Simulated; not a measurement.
# CuCrS2, r2SCAN: a self-consistent calculation at fixed positions

Program: an electronic-structure code (development build), plane waves with its own PAW datasets. The cell is strained, with displaced atoms. It was generated, and needn't be a real material.

## Input

Lengths are in Å, energies in eV and positions fractional. Keys for the starting density, mixing and convergence are left out.

```yaml
crystal:
  lattice:
    - [1.724827, 2.99638, -0.005112]
    - [-1.737995, 3.003983, -0.004207]
    - [0.002773, -2.009735, 6.170466]
  atoms:
    - { symbol: Cu, position: [0.143649, 0.16207, 0.450955] }
    - { symbol: Cr, position: [0.986346, 0.007503, 0.990997] }
    - { symbol: S, position: [0.259286, 0.292349, 0.800161] }
    - { symbol: S, position: [0.73724, 0.716291, 0.198981] }
kpoints:
  mp_grid: { grid: [6, 6, 3], shift: [0.0, 0.5, 0.5] }
magnetization:
  spin_polarized: false
scf:
  occupations: { method: cold, width: 0.0714 }
  lower_state_search: "off"
hamiltonian:
  pseudopotentials: { kind: paw }
  xc: r2scan
basis:
  ecutwfc: 500
```

## Result

- Free energy: -11826.5118 eV per cell, -2956.6280 eV per atom (its zero depends on the PAW datasets)
- Energy extrapolated to zero smearing: -11826.5102 eV per cell
- Valence electrons: 45
- k-points at the start of the run: 54
- Spin: not polarised

Electrons near each atom are the smooth valence density's integral over a sphere (radii in Å: Cu 1.40, Cr 1.40, S 1.32). The spheres may overlap, only waves up to 11 Å⁻¹ are summed, and the values aren't ionic charges.

| Atom | Electrons |
|---|---|
| Cu 1 | 18.50 |
| Cr 2 | 13.68 |
| S 3 | 5.63 |
| S 4 | 5.56 |

Long-wave Fourier components of the smooth valence density, as the integral over the cell of the density times exp(-iG·r), in electrons:

| h k l | d, Å | Re | Im |
|---|---|---|---|
| 0 0 1 | 6.167 | -1.27 | -4.60 |
| 0 0 2 | 3.084 | 17.0 | 9.54 |
| 0 1 0 | 2.966 | 15.7 | -12.7 |
| 1 1 -1 | 2.963 | 18.1 | 11.3 |
| 1 0 0 | 2.954 | 17.9 | -10.6 |
| 0 1 -1 | 2.859 | 0.77 | 13.0 |
| 1 1 0 | 2.851 | -0.41 | -12.9 |
| 1 0 -1 | 2.850 | -0.61 | 13.5 |
| 1 1 -2 | 2.521 | 0.66 | -8.28 |
| 0 1 1 | 2.519 | 1.14 | 8.71 |
| 1 0 1 | 2.511 | 0.38 | 8.68 |
| 0 1 -2 | 2.334 | 5.65 | -13.9 |
| 1 0 -2 | 2.330 | 6.78 | -12.9 |
| 1 1 1 | 2.327 | 6.47 | 13.5 |

This state isn't known to be the ground state. Spin polarisation was switched off, and a magnetic state may lie much lower.
